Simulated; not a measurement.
# K2MnAlF6, PBE: a self-consistent calculation at fixed positions

Program: an electronic-structure code (development build), plane waves with its own PAW datasets. The cell is a known structure type with other elements put in, at an estimated volume. It was generated, and needn't be a real material.

## Input

Lengths are in Å, energies in eV and positions fractional. Keys for the starting density, mixing and convergence are left out.

```yaml
crystal:
  lattice:
    - [0.0, 3.970251, 3.970251]
    - [3.970251, 0.0, 3.970251]
    - [3.970251, 3.970251, 0.0]
  atoms:
    - { symbol: K, position: [0.25, 0.25, 0.25] }
    - { symbol: K, position: [0.75, 0.75, 0.75] }
    - { symbol: Mn, position: [0.5, 0.5, 0.5] }
    - { symbol: Al, position: [0.0, 0.0, 0.0] }
    - { symbol: F, position: [0.7689, 0.2311, 0.2311] }
    - { symbol: F, position: [0.2311, 0.7689, 0.2311] }
    - { symbol: F, position: [0.2311, 0.7689, 0.7689] }
    - { symbol: F, position: [0.7689, 0.2311, 0.7689] }
    - { symbol: F, position: [0.2311, 0.2311, 0.7689] }
    - { symbol: F, position: [0.7689, 0.7689, 0.2311] }
kpoints:
  mp_grid: { grid: [4, 4, 4], shift: [0.0, 0.0, 0.0] }
magnetization:
  spin_polarized: false
scf:
  occupations: { method: gaussian, width: 0.1034 }
  lower_state_search: "off"
hamiltonian:
  pseudopotentials: { kind: paw }
  xc: pbe
basis:
  ecutwfc: 420
```

## Result

- Free energy: -12369.7901 eV per cell, -1236.9790 eV per atom (its zero depends on the PAW datasets)
- Energy extrapolated to zero smearing: -12369.7871 eV per cell
- Valence electrons: 78
- k-points at the start of the run: 8
- Spin: not polarised

Electrons near each atom are the smooth valence density's integral over a sphere (radii in Å: K 1.40, Mn 1.40, Al 1.40, F 0.96). The spheres may overlap, only waves up to 11 Å⁻¹ are summed, and the values aren't ionic charges.

| Atom | Electrons |
|---|---|
| K 1 | 7.87 |
| K 2 | 7.87 |
| Mn 3 | 14.49 |
| Al 4 | 4.30 |
| F 5 | 6.77 |
| F 6 | 6.77 |
| F 7 | 6.77 |
| F 8 | 6.77 |
| F 9 | 6.77 |
| F 10 | 6.77 |

Long-wave Fourier components of the smooth valence density, as its integral over the cell times exp(-iG·r), in electrons:

| h k l | d, Å | Re | Im |
|---|---|---|---|
| 1 1 1 | 4.585 | -6.84 | 0.00 |
| 0 0 1 | 4.585 | -6.84 | 0.00 |
| 0 1 0 | 4.585 | -6.84 | 0.00 |
| 1 0 0 | 4.585 | -6.84 | 0.00 |
| 0 1 1 | 3.970 | 13.2 | 0.00 |
| 1 0 1 | 3.970 | 13.2 | 0.00 |
| 1 1 0 | 3.970 | 13.2 | 0.00 |
| 1 2 1 | 2.807 | 9.89 | 0.00 |
| 2 1 1 | 2.807 | 9.89 | 0.00 |
| 0 1 -1 | 2.807 | 9.89 | 0.00 |
| 1 0 -1 | 2.807 | 9.89 | 0.00 |
| 1 1 2 | 2.807 | 9.89 | 0.00 |
| 1 -1 0 | 2.807 | 9.89 | 0.00 |
| 0 1 2 | 2.394 | -10.0 | 0.00 |

This state isn't known to be the ground state.
